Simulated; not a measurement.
# C4K2Ag2, PBE: a self-consistent calculation at fixed positions

Program: an electronic-structure code (development build), plane waves with its own PAW datasets. The cell is a known structure type with other elements put in, at an estimated volume. It was generated, and needn't be a real material.

## Input

Lengths are in Å, energies in eV and positions fractional. Keys for the starting density, mixing and convergence are left out.

```yaml
crystal:
  lattice:
    - [5.029188, 0.0, 0.0]
    - [0.0, 5.029188, 0.0]
    - [0.0, 0.0, 7.792793]
  atoms:
    - { symbol: C, position: [0.1223, 0.5, 0.5] }
    - { symbol: C, position: [0.5, 0.1223, 0.0] }
    - { symbol: C, position: [0.8777, 0.5, 0.5] }
    - { symbol: C, position: [0.5, 0.8777, 0.0] }
    - { symbol: K, position: [0.0, 0.0, 0.25] }
    - { symbol: K, position: [0.0, 0.0, 0.75] }
    - { symbol: Ag, position: [0.5, 0.5, 0.0] }
    - { symbol: Ag, position: [0.5, 0.5, 0.5] }
kpoints:
  mp_grid: { grid: [4, 4, 3], shift: [0.0, 0.0, 0.0] }
magnetization:
  spin_polarized: false
scf:
  occupations: { method: fermi_dirac }
  lower_state_search: "off"
hamiltonian:
  pseudopotentials: { kind: paw }
  xc: pbe
basis:
  ecutwfc: 420
```

## Result

- Free energy: -19257.0279 eV per cell, -2407.1285 eV per atom (its zero depends on the PAW datasets)
- Energy extrapolated to zero smearing: -19257.0279 eV per cell
- Valence electrons: 72
- k-points at the start of the run: 12
- Spin: not polarised

Electrons near each atom are the smooth valence density's integral over a sphere (radii in Å: C 1.06, K 1.40, Ag 1.40). The spheres may overlap, only waves up to 11 Å⁻¹ are summed, and the values aren't ionic charges.

| Atom | Electrons |
|---|---|
| C 1 | 4.43 |
| C 2 | 4.43 |
| C 3 | 4.43 |
| C 4 | 4.43 |
| K 5 | 7.80 |
| K 6 | 7.80 |
| Ag 7 | 18.58 |
| Ag 8 | 18.58 |

Long-wave Fourier components of the smooth valence density, as the integral over the cell of the density times exp(-iG·r), in electrons:

| h k l | d, Å | Re | Im |
|---|---|---|---|
| 0 1 0 | 5.029 | -20.5 | 0.00 |
| 1 0 0 | 5.029 | -20.5 | 0.00 |
| 0 1 1 | 4.226 | 10.8 | 0.00 |
| 0 1 -1 | 4.226 | 10.8 | 0.00 |
| 1 0 1 | 4.226 | -10.8 | 0.00 |
| 1 0 -1 | 4.226 | -10.8 | 0.00 |
| 0 0 2 | 3.896 | 29.0 | 0.00 |
| 1 1 0 | 3.556 | 31.6 | 0.00 |
| 1 -1 0 | 3.556 | 31.6 | 0.00 |
| 0 1 2 | 3.080 | -37.4 | 0.00 |
| 0 1 -2 | 3.080 | -37.4 | 0.00 |
| 1 0 2 | 3.080 | -37.4 | 0.00 |
| 1 0 -2 | 3.080 | -37.4 | 0.00 |
| 1 1 2 | 2.627 | 8.01 | 0.00 |

This state isn't known to be the ground state.
